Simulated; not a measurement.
# Co2P2F7, PBEsol: a self-consistent calculation at fixed positions

Program: an electronic-structure code (development build), plane waves with its own PAW datasets. The cell is a known structure type with other elements put in, then strained and with its atoms displaced. It was generated, and needn't be a real material.

## Input

Lengths are in Å, energies in eV and positions fractional. Keys for the starting density, mixing and convergence are left out.

```yaml
crystal:
  lattice:
    - [-4.74778, -0.035875, 0.010065]
    - [-0.80048, -4.608329, 3.573982]
    - [-0.73287, 4.43005, 3.354524]
  atoms:
    - { symbol: Co, position: [0.508737, 0.304843, 0.681071] }
    - { symbol: Co, position: [0.491963, 0.696679, 0.317464] }
    - { symbol: P, position: [0.099579, 0.21617, 0.216623] }
    - { symbol: P, position: [0.904349, 0.800015, 0.802102] }
    - { symbol: F, position: [0.798663, 0.365407, 0.364633] }
    - { symbol: F, position: [0.220501, 0.632645, 0.621625] }
    - { symbol: F, position: [0.278141, 0.083264, 0.36364] }
    - { symbol: F, position: [0.732253, 0.62766, 0.933173] }
    - { symbol: F, position: [0.730942, 0.924409, 0.624755] }
    - { symbol: F, position: [0.27804, 0.370458, 0.095315] }
    - { symbol: F, position: [0.002972, 0.992702, 0.993184] }
kpoints:
  mp_grid: { grid: [4, 3, 4], shift: [0.0, 0.0, 0.5] }
magnetization:
  spin_polarized: false
scf:
  occupations: { method: fermi_dirac }
  lower_state_search: "off"
hamiltonian:
  pseudopotentials: { kind: paw }
  xc: pbesol
basis:
  ecutwfc: 420
```

## Result

- Free energy: -17250.5677 eV per cell, -1568.2334 eV per atom (its zero depends on the PAW datasets)
- Energy extrapolated to zero smearing: -17250.2879 eV per cell
- Valence electrons: 93
- k-points at the start of the run: 24
- Spin: not polarised

Electrons near each atom are the smooth valence density's integral over a sphere (radii in Å: Co 1.39, P 1.39, F 0.96). The spheres may overlap, only waves up to 11 Å⁻¹ are summed, and the values aren't ionic charges.

| Atom | Electrons |
|---|---|
| Co 1 | 16.12 |
| Co 2 | 16.18 |
| P 3 | 9.24 |
| P 4 | 8.49 |
| F 5 | 6.81 |
| F 6 | 6.74 |
| F 7 | 6.85 |
| F 8 | 6.77 |
| F 9 | 6.78 |
| F 10 | 6.83 |
| F 11 | 6.97 |

Long-wave Fourier components of the smooth valence density, as its integral over the cell times exp(-iG·r), in electrons:

| h k l | d, Å | Re | Im |
|---|---|---|---|
| 0 1 0 | 5.625 | -8.37 | -0.08 |
| 0 0 1 | 5.368 | -11.0 | -1.54 |
| 1 0 0 | 4.633 | -19.1 | -0.16 |
| 0 1 -1 | 4.515 | -3.11 | -0.30 |
| 1 1 0 | 3.941 | 7.12 | 0.38 |
| 1 0 1 | 3.838 | 6.31 | 0.97 |
| 0 1 1 | 3.460 | 6.51 | 1.51 |
| 1 -1 0 | 3.297 | 19.0 | 0.08 |
| 1 0 -1 | 3.250 | 24.0 | 0.33 |
| 1 1 -1 | 3.240 | 29.5 | -2.17 |
| 1 -1 1 | 3.227 | 32.0 | -1.85 |
| 1 1 1 | 3.117 | -38.0 | 1.00 |
| 0 2 0 | 2.812 | -12.4 | 0.51 |
| 0 2 -1 | 2.810 | 18.2 | -0.65 |

This state isn't known to be the ground state.
